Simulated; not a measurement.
# Co, PBE: a self-consistent calculation at fixed positions

Program: an electronic-structure code (development build), plane waves with its own PAW datasets. The cell is a known structure type with other elements put in, then strained and with its atoms displaced. It was generated, and needn't be a real material.

## Input

Lengths are in Å, energies in eV and positions fractional. Keys for the starting density, mixing and convergence are left out.

```yaml
crystal:
  lattice:
    - [-1.38459, 1.395891, 1.411856]
    - [1.379964, -1.371016, 1.382355]
    - [1.37709, 1.363516, -1.386982]
  atoms:
    - { symbol: Co, position: [0.051943, 0.967895, 0.995317] }
kpoints:
  mp_grid: { grid: [9, 9, 9], shift: [0.5, 0.5, 0.5] }
magnetization:
  spin_polarized: false
scf:
  occupations: { method: fermi_dirac }
  lower_state_search: "off"
hamiltonian:
  pseudopotentials: { kind: paw }
  xc: pbe
basis:
  ecutwfc: 420
```

## Result

- Free energy: -5125.7723 eV per cell, -5125.7723 eV per atom (its zero depends on the PAW datasets)
- Energy extrapolated to zero smearing: -5125.7178 eV per cell
- Valence electrons: 17
- k-points at the start of the run: 365
- Spin: not polarised

Electrons near each atom are the smooth valence density's integral over a sphere (radii in Å: Co 1.39). The spheres may overlap, only waves up to 11 Å⁻¹ are summed, and the values aren't ionic charges.

| Atom | Electrons |
|---|---|
| Co 1 | 17.00 |

Long-wave Fourier components of the smooth valence density, as its integral over the cell times exp(-iG·r), in electrons:

| h k l | d, Å | Re | Im |
|---|---|---|---|
| 1 0 0 | 1.981 | 8.94 | -3.03 |
| 1 0 -1 | 1.966 | 8.79 | -3.27 |
| 0 1 0 | 1.959 | 9.16 | 1.87 |
| 1 -1 0 | 1.956 | 8.06 | -4.70 |
| 0 1 -1 | 1.946 | 9.15 | 1.59 |
| 0 0 1 | 1.945 | 9.29 | 0.27 |
| 1 1 -1 | 1.397 | 6.37 | -0.99 |
| 1 -1 1 | 1.379 | 5.56 | -3.03 |
| 1 -1 -1 | 1.379 | 5.37 | -3.35 |
| 2 0 -1 | 1.145 | 3.61 | -2.93 |
| 1 1 0 | 1.140 | 4.57 | -0.57 |
| 2 -1 0 | 1.138 | 3.02 | -3.46 |
| 2 -1 -1 | 1.135 | 2.90 | -3.53 |
| 1 0 1 | 1.133 | 4.35 | -1.33 |

This state isn't known to be the ground state.
